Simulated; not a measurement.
# F4Cu4O4H4, a composed functional: a self-consistent calculation at fixed positions

Program: an electronic-structure code (development build), plane waves with its own PAW datasets. The cell is strained, with displaced atoms. It was generated, and needn't be a real material.

## Input

Lengths are in Å, energies in eV and positions fractional. Keys for the starting density, mixing and convergence are left out.

```yaml
crystal:
  lattice:
    - [5.408946, -0.011882, -0.007642]
    - [-0.014292, 6.527933, 0.007584]
    - [-2.021354, 0.009985, 4.795538]
  atoms:
    - { symbol: F, position: [0.368307, 0.381515, 0.727062] }
    - { symbol: F, position: [0.133006, 0.885044, 0.275125] }
    - { symbol: F, position: [0.628623, 0.613733, 0.263202] }
    - { symbol: F, position: [0.868724, 0.121733, 0.735192] }
    - { symbol: Cu, position: [0.264921, 0.124191, 0.992554] }
    - { symbol: Cu, position: [0.243934, 0.617804, 0.002552] }
    - { symbol: Cu, position: [0.741689, 0.881705, 0.001081] }
    - { symbol: Cu, position: [0.754076, 0.371271, 0.997995] }
    - { symbol: O, position: [0.159993, 0.361614, 0.182984] }
    - { symbol: O, position: [0.341258, 0.868304, 0.824978] }
    - { symbol: O, position: [0.837315, 0.633077, 0.818283] }
    - { symbol: O, position: [0.659062, 0.140112, 0.178725] }
    - { symbol: H, position: [0.216784, 0.372914, 0.389525] }
    - { symbol: H, position: [0.300124, 0.870756, 0.623607] }
    - { symbol: H, position: [0.79675, 0.621556, 0.61813] }
    - { symbol: H, position: [0.713111, 0.126775, 0.393621] }
kpoints:
  mp_grid: { grid: [4, 3, 4], shift: [0.0, 0.0, 0.0] }
magnetization:
  spin_polarized: false
scf:
  occupations: { method: fermi_dirac }
  lower_state_search: "off"
hamiltonian:
  pseudopotentials: { kind: paw }
  xc:
    exchange: { pbe: { weight: 1.0, kappa: 0.551, mu: 0.1031 } }
    correlation: lda
basis:
  ecutwfc: 420
```

## Result

- Free energy: -31962.7651 eV per cell, -1997.6728 eV per atom (its zero depends on the PAW datasets)
- Energy extrapolated to zero smearing: -31962.6064 eV per cell
- Valence electrons: 132
- k-points at the start of the run: 26
- Spin: not polarised

Electrons near each atom are the smooth valence density's integral over a sphere (radii in Å: F 0.96, Cu 1.40, O 0.95, H 0.66). The spheres may overlap, only waves up to 11 Å⁻¹ are summed, and the values aren't ionic charges.

| Atom | Electrons |
|---|---|
| F 1 | 6.68 |
| F 2 | 6.66 |
| F 3 | 6.67 |
| F 4 | 6.67 |
| Cu 5 | 18.64 |
| Cu 6 | 18.57 |
| Cu 7 | 18.54 |
| Cu 8 | 18.65 |
| O 9 | 5.79 |
| O 10 | 5.82 |
| O 11 | 5.81 |
| O 12 | 5.78 |
| H 13 | 0.97 |
| H 14 | 1.01 |
| H 15 | 1.01 |
| H 16 | 0.87 |

Long-wave Fourier components of the smooth valence density, as its integral over the cell times exp(-iG·r), in electrons:

| h k l | d, Å | Re | Im |
|---|---|---|---|
| 0 1 0 | 6.528 | 0.15 | -2.01 |
| 1 0 0 | 4.981 | -1.66 | -0.04 |
| 0 0 1 | 4.793 | 71.0 | 0.61 |
| 1 0 -1 | 4.420 | -1.73 | 0.56 |
| 1 -1 0 | 3.966 | 1.92 | 0.25 |
| 1 1 0 | 3.954 | 2.80 | 1.14 |
| 0 1 1 | 3.868 | 2.63 | -0.58 |
| 0 1 -1 | 3.859 | -1.84 | -1.68 |
| 1 -1 -1 | 3.668 | -5.88 | 0.64 |
| 1 1 -1 | 3.651 | -5.04 | 2.16 |
| 0 2 0 | 3.264 | 1.71 | 0.04 |
| 1 0 1 | 2.930 | -1.36 | 0.58 |
| 1 -2 0 | 2.734 | 24.1 | -1.40 |
| 1 2 0 | 2.726 | -24.6 | -0.77 |

This state isn't known to be the ground state.
